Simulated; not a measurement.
# O3Sc3N3, PBE: a self-consistent calculation at fixed positions

Program: an electronic-structure code (development build), plane waves with its own PAW datasets. The cell is a known structure type with other elements put in, at an estimated volume. It was generated, and needn't be a real material.

## Input

Lengths are in Å, energies in eV and positions fractional. Keys for the starting density, mixing and convergence are left out.

```yaml
crystal:
  lattice:
    - [7.506011, 0.0, 0.0]
    - [-3.753006, 6.500401, 0.0]
    - [0.0, 0.0, 4.148329]
  atoms:
    - { symbol: O, position: [0.0, 0.0, 0.5] }
    - { symbol: Sc, position: [0.0, 0.0, 0.0] }
    - { symbol: O, position: [0.3333, 0.6667, 0.5] }
    - { symbol: O, position: [0.6666, 0.3333, 0.5] }
    - { symbol: Sc, position: [0.3333, 0.6667, 0.0] }
    - { symbol: Sc, position: [0.6666, 0.3333, 0.0] }
    - { symbol: "N", position: [0.5, 0.0, 0.0] }
    - { symbol: "N", position: [0.5, 0.5, 0.0] }
    - { symbol: "N", position: [0.0, 0.5, 0.0] }
kpoints:
  mp_grid: { grid: [3, 3, 4], shift: [0.0, 0.0, 0.5] }
magnetization:
  spin_polarized: false
scf:
  occupations: { method: methfessel_paxton, width: 0.079 }
  lower_state_search: "off"
hamiltonian:
  pseudopotentials: { kind: paw }
  xc: pbe
basis:
  ecutwfc: 420
```

## Result

- Free energy: -9256.4461 eV per cell, -1028.4940 eV per atom (its zero depends on the PAW datasets)
- Energy extrapolated to zero smearing: -9256.4429 eV per cell
- Valence electrons: 66
- k-points at the start of the run: 8
- Spin: not polarised

Electrons near each atom are the smooth valence density's integral over a sphere (radii in Å: O 0.95, Sc 1.40, N 1.02). The spheres may overlap, only waves up to 11 Å⁻¹ are summed, and the values aren't ionic charges.

| Atom | Electrons |
|---|---|
| O 1 | 5.56 |
| Sc 2 | 9.29 |
| O 3 | 5.46 |
| O 4 | 5.46 |
| Sc 5 | 9.93 |
| Sc 6 | 9.93 |
| N 7 | 4.41 |
| N 8 | 4.41 |
| N 9 | 4.41 |

Long-wave Fourier components of the smooth valence density, as its integral over the cell times exp(-iG·r), in electrons:

| h k l | d, Å | Re | Im |
|---|---|---|---|
| 0 1 0 | 6.500 | -4.86 | 0.00 |
| 1 0 0 | 6.500 | -4.87 | 0.00 |
| 1 -1 0 | 6.500 | -4.87 | 0.00 |
| 0 0 1 | 4.148 | 19.5 | 0.00 |
| 1 1 0 | 3.753 | 33.3 | 0.01 |
| 1 -2 0 | 3.753 | 33.3 | 0.01 |
| 2 -1 0 | 3.753 | 33.3 | 0.02 |
| 0 1 1 | 3.497 | -4.21 | 0.00 |
| 0 1 -1 | 3.497 | -4.21 | 0.00 |
| 1 0 1 | 3.497 | -4.21 | 0.00 |
| 1 0 -1 | 3.497 | -4.21 | 0.00 |
| 1 -1 1 | 3.497 | -4.21 | 0.00 |
| 1 -1 -1 | 3.497 | -4.21 | 0.00 |
| 0 2 0 | 3.250 | 10.6 | 0.00 |

This state isn't known to be the ground state.
